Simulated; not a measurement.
# EuNiAl4Si2, PBE: a self-consistent calculation at fixed positions

Program: an electronic-structure code (development build), plane waves with its own PAW datasets. The cell is a known structure type with other elements put in, at an estimated volume. It was generated, and needn't be a real material.

## Input

Lengths are in Å, energies in eV and positions fractional. Keys for the starting density, mixing and convergence are left out.

```yaml
crystal:
  lattice:
    - [4.100742, 0.0, 0.0]
    - [0.0, 4.100742, 0.0]
    - [0.0, 0.0, 8.13962]
  atoms:
    - { symbol: Eu, position: [0.0, 0.0, 0.5], spin: 7.0 }
    - { symbol: Ni, position: [0.0, 0.0, 0.0], spin: 2.0 }
    - { symbol: Al, position: [0.0, 0.5, 0.168], spin: 0.0 }
    - { symbol: Al, position: [0.5, 0.0, 0.168], spin: 0.0 }
    - { symbol: Al, position: [0.0, 0.5, 0.832], spin: 0.0 }
    - { symbol: Al, position: [0.5, 0.0, 0.832], spin: 0.0 }
    - { symbol: Si, position: [0.5, 0.5, 0.3574], spin: 0.0 }
    - { symbol: Si, position: [0.5, 0.5, 0.6426], spin: 0.0 }
kpoints:
  mp_grid: { grid: [5, 5, 3], shift: [0.0, 0.0, 0.0] }
magnetization:
  spin_polarized: true
scf:
  occupations: { method: cold, width: 0.0589 }
hamiltonian:
  pseudopotentials: { kind: paw }
  xc: pbe
basis:
  ecutwfc: 420
```

## Result

- Free energy: -18031.4354 eV per cell, -2253.9294 eV per atom (its zero depends on the PAW datasets)
- Energy extrapolated to zero smearing: -18031.4351 eV per cell
- Valence electrons: 55
- k-points at the start of the run: 12
- Spin: collinear
- Total spin moment of the cell: about 6.7 μB

Electrons near each atom are the smooth valence density's integral over a sphere (radii in Å: Eu 1.40, Ni 1.38, Al 1.40, Si 1.40). The spheres may overlap, only waves up to 11 Å⁻¹ are summed, and the values aren't ionic charges. The spin moments are the program's own, from other spheres that don't overlap.

| Atom | Electrons | Spin moment, μB |
|---|---|---|
| Eu 1 | 14.88 | 6.68 |
| Ni 2 | 18.05 | -0.03 |
| Al 3 | 2.26 | -0.01 |
| Al 4 | 2.26 | -0.01 |
| Al 5 | 2.26 | -0.01 |
| Al 6 | 2.26 | -0.01 |
| Si 7 | 3.60 | -0.02 |
| Si 8 | 3.60 | -0.02 |

Long-wave Fourier components of the smooth valence density, as its integral over the cell times exp(-iG·r), in electrons:

| h k l | d, Å | Re | Im |
|---|---|---|---|
| 0 0 1 | 8.140 | 2.37 | 0.00 |
| 0 1 0 | 4.101 | 23.5 | 0.00 |
| 1 0 0 | 4.101 | 23.5 | 0.00 |
| 0 0 2 | 4.070 | 24.1 | 0.00 |
| 0 1 1 | 3.662 | 5.73 | 0.00 |
| 0 1 -1 | 3.662 | 5.73 | 0.00 |
| 1 0 1 | 3.662 | 5.73 | 0.00 |
| 1 0 -1 | 3.662 | 5.73 | 0.00 |
| 1 1 0 | 2.900 | 23.0 | 0.00 |
| 1 -1 0 | 2.900 | 23.0 | 0.00 |
| 0 1 2 | 2.889 | 23.2 | 0.00 |
| 0 1 -2 | 2.889 | 23.2 | 0.00 |
| 1 0 2 | 2.889 | 23.2 | 0.00 |
| 1 0 -2 | 2.889 | 23.2 | 0.00 |

This state isn't known to be the ground state.
